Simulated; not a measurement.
# AlS5, revPBE0: a self-consistent calculation at fixed positions

Program: an electronic-structure code (development build), plane waves with its own PAW datasets. The system is an isolated atom, molecule or cluster in a periodic box.

## Input

Lengths are in Å, energies in eV and positions fractional. Keys for the starting density, mixing and convergence are left out.

```yaml
crystal:
  lattice:
    - [10.046041, 0.0, 0.0]
    - [0.0, 10.117732, 0.0]
    - [0.0, 0.0, 10.28554]
  atoms:
    - { symbol: Al, position: [0.487013175, 0.488117835, 0.543515277] }
    - { symbol: S, position: [0.621788953, 0.384091747, 0.62572204] }
    - { symbol: S, position: [0.497571904, 0.514430798, 0.354249854] }
    - { symbol: S, position: [0.387186271, 0.613062141, 0.645750146] }
    - { symbol: S, position: [0.637304799, 0.639874729, 0.548457276] }
    - { symbol: S, position: [0.362695201, 0.360125271, 0.532707388] }
kpoints:
  mp_grid: { grid: [1, 1, 1], shift: [0, 0, 0] }
magnetization:
  spin_polarized: false
scf:
  occupations: { method: cold, width: 0.0133 }
hamiltonian:
  pseudopotentials: { kind: paw }
  xc: revpbe0
total_charge: 1
basis:
  ecutwfc: 420
```

## Result

- Free energy: -5045.5620 eV per cell, -840.9270 eV per atom (its zero depends on the PAW datasets)
- Valence electrons: 32
- k-points at the start of the run: 1
- Spin: not polarised

Electrons near each atom are the smooth valence density's integral over a sphere (radii in Å: Al 1.40, S 1.32). The spheres may overlap, only waves up to 11 Å⁻¹ are summed, and the values aren't ionic charges.

| Atom | Electrons |
|---|---|
| Al 1 | 5.22 |
| S 2 | 5.12 |
| S 3 | 5.09 |
| S 4 | 5.15 |
| S 5 | 4.92 |
| S 6 | 5.23 |

Long-wave Fourier components of the smooth valence density, as its integral over the cell times exp(-iG·r), in electrons:

| h k l | d, Å | Re | Im |
|---|---|---|---|
| 0 0 1 | 10.286 | -23.4 | 7.23 |
| 0 1 0 | 10.118 | -23.0 | 0.21 |
| 1 0 0 | 10.046 | -23.0 | -0.15 |
| 0 1 1 | 7.213 | 16.3 | -3.60 |
| 0 1 -1 | 7.213 | 16.7 | 4.36 |
| 1 0 1 | 7.187 | 16.2 | -3.96 |
| 1 0 -1 | 7.187 | 16.8 | 3.89 |
| 1 1 0 | 7.129 | 15.9 | -0.25 |
| 1 -1 0 | 7.129 | 18.3 | 0.50 |
| 1 1 1 | 5.859 | -9.38 | 3.46 |
| 1 1 -1 | 5.859 | -9.83 | -3.67 |
| 1 -1 1 | 5.859 | -14.3 | 0.29 |
| 1 -1 -1 | 5.859 | -14.5 | -0.02 |
| 0 0 2 | 5.143 | 7.04 | -9.42 |

A later search on this cell and these settings reached a state 26 meV per atom lower, so the state above isn't the ground state.
